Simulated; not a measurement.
# Sn4Ba4Zn4, r2SCAN: a self-consistent calculation at fixed positions

Program: an electronic-structure code (development build), plane waves with its own PAW datasets. The cell is a slab in vacuum. It was generated, and needn't be a real material.

## Input

Lengths are in Å, energies in eV and positions fractional. Keys for the starting density, mixing and convergence are left out.

```yaml
crystal:
  lattice:
    - [8.226738, 0.0, 0.0]
    - [0.047678, -9.862964, 0.0]
    - [0.0, 0.0, 19.72533371]
  atoms:
    - { symbol: Sn, position: [0.58932, 0.232971, 0.43635279] }
    - { symbol: Sn, position: [0.08998, 0.244052, 0.55244656] }
    - { symbol: Sn, position: [0.912522, 0.762858, 0.44487738] }
    - { symbol: Sn, position: [0.433215, 0.745299, 0.56060283] }
    - { symbol: Ba, position: [0.233848, 0.001821, 0.43091793] }
    - { symbol: Ba, position: [0.752726, 0.016152, 0.55700239] }
    - { symbol: Ba, position: [0.24929, 0.495822, 0.4421862] }
    - { symbol: Ba, position: [0.747745, 0.516026, 0.56908207] }
    - { symbol: Zn, position: [0.575782, 0.746792, 0.44393948] }
    - { symbol: Zn, position: [0.072379, 0.755551, 0.55921229] }
    - { symbol: Zn, position: [0.913504, 0.255043, 0.4434773] }
    - { symbol: Zn, position: [0.414278, 0.232053, 0.55560072] }
kpoints:
  mp_grid: { grid: [3, 2, 1], shift: [0.0, 0.0, 0.0] }
magnetization:
  spin_polarized: false
scf:
  occupations: { method: gaussian, width: 0.0164 }
  lower_state_search: "off"
hamiltonian:
  pseudopotentials: { kind: paw }
  xc: r2scan
efield:
  axis: 3
  dipole_correction: true
  amplitude: 0.11
basis:
  ecutwfc: 500
```

## Result

- Free energy: -61314.8125 eV per cell, -5109.5677 eV per atom (its zero depends on the PAW datasets)
- Energy extrapolated to zero smearing: -61314.8125 eV per cell
- Valence electrons: 144
- k-points at the start of the run: 4
- Spin: not polarised

Electrons near each atom are the smooth valence density's integral over a sphere (radii in Å: Sn 1.40, Ba 1.40, Zn 1.40). The spheres may overlap, only waves up to 11 Å⁻¹ are summed, and the values aren't ionic charges.

| Atom | Electrons |
|---|---|
| Sn 1 | 12.23 |
| Sn 2 | 12.31 |
| Sn 3 | 12.27 |
| Sn 4 | 12.24 |
| Ba 5 | 7.33 |
| Ba 6 | 7.34 |
| Ba 7 | 7.33 |
| Ba 8 | 7.31 |
| Zn 9 | 11.08 |
| Zn 10 | 11.03 |
| Zn 11 | 11.12 |
| Zn 12 | 11.06 |

Long-wave Fourier components of the smooth valence density, as the integral over the cell of the density times exp(-iG·r), in electrons:

| h k l | d, Å | Re | Im |
|---|---|---|---|
| 0 0 1 | 19.725 | -132 | -0.43 |
| 0 1 0 | 9.863 | 3.72 | -0.23 |
| 0 0 2 | 9.863 | 99.4 | 0.61 |
| 0 1 1 | 8.822 | -5.21 | -0.90 |
| 0 1 -1 | 8.822 | -1.69 | 1.48 |
| 1 0 0 | 8.227 | 0.17 | 1.76 |
| 1 0 1 | 7.593 | 4.34 | -1.75 |
| 1 0 -1 | 7.593 | -5.26 | -1.37 |
| 0 1 2 | 6.974 | 5.40 | 1.26 |
| 0 1 -2 | 6.974 | -0.01 | -2.15 |
| 0 0 3 | 6.575 | -55.5 | -0.47 |
| 1 1 0 | 6.333 | -1.29 | -0.60 |
| 1 0 2 | 6.317 | -8.33 | 1.41 |
| 1 0 -2 | 6.317 | 10.7 | 0.66 |

This state isn't known to be the ground state.
